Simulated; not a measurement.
# V2O6Sr2, PBE: a self-consistent calculation at fixed positions

Program: an electronic-structure code (development build), plane waves with its own PAW datasets. The cell is a known structure type with other elements put in, at an estimated volume. It was generated, and needn't be a real material.

## Input

Lengths are in Å, energies in eV and positions fractional. Keys for the starting density, mixing and convergence are left out.

```yaml
crystal:
  lattice:
    - [3.91999684, 0.0, 0.0]
    - [0.0, 3.91999684, 0.0]
    - [0.0, 0.0, 7.83999368]
  atoms:
    - { symbol: V, position: [0.0, 0.0, 0.0], spin: 1.0 }
    - { symbol: V, position: [0.0, 0.0, 0.5], spin: -1.0 }
    - { symbol: O, position: [0.5, 0.0, 0.0] }
    - { symbol: O, position: [0.5, 0.0, 0.5] }
    - { symbol: O, position: [0.0, 0.5, 0.0] }
    - { symbol: O, position: [0.0, 0.5, 0.5] }
    - { symbol: O, position: [0.0, 0.0, 0.25] }
    - { symbol: O, position: [0.0, 0.0, 0.75] }
    - { symbol: Sr, position: [0.5, 0.5, 0.25] }
    - { symbol: Sr, position: [0.5, 0.5, 0.75] }
kpoints:
  mp_grid: { grid: [5, 5, 3], shift: [0.5, 0.5, 0.0] }
magnetization:
  spin_polarized: true
scf:
  occupations: { method: gaussian, width: 0.0789 }
hamiltonian:
  pseudopotentials: { kind: paw }
  xc: pbe
basis:
  ecutwfc: 420
```

## Result

- Free energy: -16330.4347 eV per cell, -1633.0435 eV per atom (its zero depends on the PAW datasets)
- Energy extrapolated to zero smearing: -16330.4292 eV per cell
- Valence electrons: 82
- k-points at the start of the run: 12
- Spin: collinear
- Total spin moment of the cell: about 0.2 μB

Electrons near each atom are the smooth valence density's integral over a sphere (radii in Å: V 1.40, O 0.95, Sr 1.40). The spheres may overlap, only waves up to 11 Å⁻¹ are summed, and the values aren't ionic charges. The spin moments are the program's own, from other spheres that don't overlap.

| Atom | Electrons | Spin moment, μB |
|---|---|---|
| V 1 | 13.14 | 0.10 |
| V 2 | 13.14 | 0.10 |
| O 3 | 5.69 | -0.01 |
| O 4 | 5.69 | -0.01 |
| O 5 | 5.69 | -0.01 |
| O 6 | 5.69 | -0.01 |
| O 7 | 5.69 | 0.00 |
| O 8 | 5.69 | 0.00 |
| Sr 9 | 8.04 | 0.00 |
| Sr 10 | 8.04 | 0.00 |

Long-wave Fourier components of the smooth valence density, as its integral over the cell times exp(-iG·r), in electrons:

| h k l | d, Å | Re | Im |
|---|---|---|---|
| 0 0 2 | 3.920 | 17.3 | 0.00 |
| 0 1 0 | 3.920 | 17.3 | 0.00 |
| 1 0 0 | 3.920 | 17.3 | 0.00 |
| 0 1 2 | 2.772 | 15.3 | 0.00 |
| 0 1 -2 | 2.772 | 15.3 | 0.00 |
| 1 0 2 | 2.772 | 15.3 | 0.00 |
| 1 0 -2 | 2.772 | 15.3 | 0.00 |
| 1 1 0 | 2.772 | 15.3 | 0.00 |
| 1 -1 0 | 2.772 | 15.3 | 0.00 |
| 1 1 2 | 2.263 | -14.3 | 0.00 |
| 1 1 -2 | 2.263 | -14.3 | 0.00 |
| 1 -1 2 | 2.263 | -14.3 | 0.00 |
| 1 -1 -2 | 2.263 | -14.3 | 0.00 |
| 0 0 4 | 1.960 | 32.9 | 0.00 |

This state isn't known to be the ground state.
